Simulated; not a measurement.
# K2Sc2S4, PBE: a self-consistent calculation at fixed positions

Program: an electronic-structure code (development build), plane waves with its own PAW datasets. The cell is strained, with displaced atoms. It was generated, and needn't be a real material.

## Input

Lengths are in Å, energies in eV and positions fractional. Keys for the starting density, mixing and convergence are left out.

```yaml
crystal:
  lattice:
    - [5.633546, 3.438573, 0.047053]
    - [-1.942452, 3.550468, 0.05296]
    - [0.02669, -2.235383, 7.374527]
  atoms:
    - { symbol: K, position: [0.001974, 0.017255, 0.982785] }
    - { symbol: K, position: [0.500288, 0.51133, 0.989827] }
    - { symbol: Sc, position: [0.239991, 0.774965, 0.51561] }
    - { symbol: Sc, position: [0.749864, 0.242425, 0.503445] }
    - { symbol: S, position: [0.112766, 0.367495, 0.707523] }
    - { symbol: S, position: [0.632957, 0.846488, 0.686721] }
    - { symbol: S, position: [0.380643, 0.139052, 0.313671] }
    - { symbol: S, position: [0.880004, 0.600279, 0.303059] }
kpoints:
  mp_grid: { grid: [3, 5, 3], shift: [0.5, 0.0, 0.0] }
magnetization:
  spin_polarized: false
scf:
  occupations: { method: fermi_dirac }
  lower_state_search: "off"
hamiltonian:
  pseudopotentials: { kind: paw }
  xc: pbe
basis:
  ecutwfc: 420
```

## Result

- Free energy: -10969.0224 eV per cell, -1371.1278 eV per atom (its zero depends on the PAW datasets)
- Energy extrapolated to zero smearing: -10969.0224 eV per cell
- Valence electrons: 64
- k-points at the start of the run: 23
- Spin: not polarised

Electrons near each atom are the smooth valence density's integral over a sphere (radii in Å: K 1.40, Sc 1.40, S 1.32). The spheres may overlap, only waves up to 11 Å⁻¹ are summed, and the values aren't ionic charges.

| Atom | Electrons |
|---|---|
| K 1 | 7.87 |
| K 2 | 7.85 |
| Sc 3 | 9.33 |
| Sc 4 | 9.42 |
| S 5 | 5.37 |
| S 6 | 5.37 |
| S 7 | 5.31 |
| S 8 | 5.32 |

Long-wave Fourier components of the smooth valence density, as its integral over the cell times exp(-iG·r), in electrons:

| h k l | d, Å | Re | Im |
|---|---|---|---|
| 0 0 1 | 7.406 | -11.0 | 2.57 |
| 1 0 0 | 6.533 | 1.02 | 0.44 |
| 1 0 -1 | 5.262 | -0.51 | -1.33 |
| 1 0 1 | 4.603 | 0.42 | 0.31 |
| 0 1 0 | 3.925 | 0.47 | -0.70 |
| 0 1 -1 | 3.873 | -0.43 | -0.74 |
| 0 0 2 | 3.703 | 14.9 | 0.73 |
| 1 1 -1 | 3.461 | 1.09 | -2.23 |
| 1 0 -2 | 3.425 | -0.30 | -0.44 |
| 1 1 0 | 3.385 | 11.8 | -2.23 |
| 1 -1 0 | 3.345 | -2.12 | -0.24 |
| 2 0 0 | 3.267 | -1.77 | -1.00 |
| 1 -1 1 | 3.216 | 12.5 | 3.33 |
| 0 1 1 | 3.168 | -2.44 | 0.36 |

This state isn't known to be the ground state.
